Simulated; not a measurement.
# SiTm2, a composed functional: a self-consistent calculation at fixed positions

Program: an electronic-structure code (development build), plane waves with its own PAW datasets. The cell is a known structure type with other elements put in, at an estimated volume. It was generated, and needn't be a real material.

## Input

Lengths are in Å, energies in eV and positions fractional. Keys for the starting density, mixing and convergence are left out.

```yaml
crystal:
  lattice:
    - [1.77357216, 3.07191298, 0.0]
    - [-1.77357216, 3.07191298, 0.0]
    - [0.0, 0.0, 5.83174565]
  atoms:
    - { symbol: Si, position: [0.0, 0.0, 0.0] }
    - { symbol: Tm, position: [0.33333, 0.33334, 0.25], spin: 2.0 }
    - { symbol: Tm, position: [0.66667, 0.66666, 0.75], spin: 2.0 }
kpoints:
  mp_grid: { grid: [6, 6, 3], shift: [0, 0, 0] }
magnetization:
  spin_polarized: true
scf:
  occupations: { method: fermi_dirac }
hamiltonian:
  pseudopotentials: { kind: paw }
  xc:
    exchange: hjs_pbesol
    correlation: pbesol
    exx: { coeff: 0.19, omega: 0.296 }
basis:
  ecutwfc: 420
```

## Result

- Free energy: -26258.8908 eV per cell, -8752.9636 eV per atom (its zero depends on the PAW datasets)
- Energy extrapolated to zero smearing: -26258.8461 eV per cell
- Valence electrons: 50
- k-points at the start of the run: 17
- Spin: collinear
- Total spin moment of the cell: about 4.5 μB

Electrons near each atom are the smooth valence density's integral over a sphere (radii in Å: Si 1.40, Tm 1.40). The spheres may overlap, only waves up to 11 Å⁻¹ are summed, and the values aren't ionic charges. The spin moments are the program's own, from other spheres that don't overlap.

| Atom | Electrons | Spin moment, μB |
|---|---|---|
| Si 1 | 4.14 | 0.02 |
| Tm 2 | 21.03 | 2.02 |
| Tm 3 | 21.03 | 2.02 |

Long-wave Fourier components of the smooth valence density, as its integral over the cell times exp(-iG·r), in electrons:

| h k l | d, Å | Re | Im |
|---|---|---|---|
| 0 0 1 | 5.832 | 3.15 | 0.00 |
| 1 1 0 | 3.072 | -14.5 | 0.00 |
| 0 1 0 | 3.072 | -14.5 | 0.00 |
| 1 0 0 | 3.072 | -14.5 | 0.00 |
| 0 0 2 | 2.916 | -29.6 | 0.00 |
| 0 1 1 | 2.718 | -24.6 | 0.00 |
| 0 1 -1 | 2.718 | 26.2 | 0.01 |
| 1 0 1 | 2.718 | -24.6 | 0.00 |
| 1 0 -1 | 2.718 | 26.2 | -0.01 |
| 1 1 1 | 2.718 | 26.2 | 0.00 |
| 1 1 -1 | 2.718 | -24.6 | 0.00 |
| 1 1 2 | 2.115 | 12.0 | 0.00 |
| 1 1 -2 | 2.115 | 12.3 | 0.00 |
| 0 1 2 | 2.115 | 12.3 | 0.00 |

This state isn't known to be the ground state. An open f shell has many self-consistent states, and a run often ends in a higher one.
